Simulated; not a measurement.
# Cu2P2Na4, PBE: a self-consistent calculation at fixed positions

Program: an electronic-structure code (development build), plane waves with its own PAW datasets. The cell is a slab in vacuum. It was generated, and needn't be a real material.

## Input

Lengths are in Å, energies in eV and positions fractional. Keys for the starting density, mixing and convergence are left out.

```yaml
crystal:
  lattice:
    - [5.492364, 0.0, 0.0]
    - [1.112405, 5.567281, 0.0]
    - [0.0, 0.0, 22.03836291]
  atoms:
    - { symbol: Cu, position: [0.471323, 0.446582, 0.41062875] }
    - { symbol: Cu, position: [0.404532, 0.521612, 0.51169611] }
    - { symbol: P, position: [0.191315, 0.801269, 0.58634852] }
    - { symbol: P, position: [0.756858, 0.334927, 0.4622686] }
    - { symbol: Na, position: [0.660165, 0.986362, 0.58937125] }
    - { symbol: Na, position: [0.29085, 0.045881, 0.47353742] }
    - { symbol: Na, position: [0.012784, 0.69187, 0.45425307] }
    - { symbol: Na, position: [0.027665, 0.382611, 0.58619389] }
kpoints:
  mp_grid: { grid: [4, 3, 1], shift: [0.5, 0.5, 0.0] }
magnetization:
  spin_polarized: false
scf:
  occupations: { method: fermi_dirac }
hamiltonian:
  pseudopotentials: { kind: paw }
  xc: pbe
basis:
  ecutwfc: 420
```

## Result

- Free energy: -20706.1273 eV per cell, -2588.2659 eV per atom (its zero depends on the PAW datasets)
- Energy extrapolated to zero smearing: -20706.1127 eV per cell
- Valence electrons: 84
- k-points at the start of the run: 6
- Spin: not polarised

Electrons near each atom are the smooth valence density's integral over a sphere (radii in Å: Cu 1.40, P 1.39, Na 1.40). The spheres may overlap, only waves up to 11 Å⁻¹ are summed, and the values aren't ionic charges.

| Atom | Electrons |
|---|---|
| Cu 1 | 18.75 |
| Cu 2 | 18.63 |
| P 3 | 4.27 |
| P 4 | 4.87 |
| Na 5 | 8.22 |
| Na 6 | 8.28 |
| Na 7 | 8.39 |
| Na 8 | 8.27 |

Long-wave Fourier components of the smooth valence density, as its integral over the cell times exp(-iG·r), in electrons:

| h k l | d, Å | Re | Im |
|---|---|---|---|
| 0 0 1 | 22.038 | -76.4 | -1.93 |
| 0 0 2 | 11.019 | 56.2 | 4.00 |
| 0 0 3 | 7.346 | -30.1 | -6.08 |
| 0 1 0 | 5.567 | -27.6 | -2.35 |
| 0 0 4 | 5.510 | 6.11 | 7.73 |
| 0 1 1 | 5.398 | 23.4 | 10.8 |
| 0 1 -1 | 5.398 | 27.4 | -7.67 |
| 1 0 0 | 5.386 | -20.3 | -15.7 |
| 1 0 1 | 5.232 | 16.3 | 23.9 |
| 1 0 -1 | 5.232 | 20.8 | 6.86 |
| 0 1 2 | 4.969 | -16.6 | -14.3 |
| 0 1 -2 | 4.969 | -22.3 | 15.4 |
| 1 0 2 | 4.839 | -10.0 | -28.1 |
| 1 0 -2 | 4.839 | -17.9 | -1.06 |

This state isn't known to be the ground state.
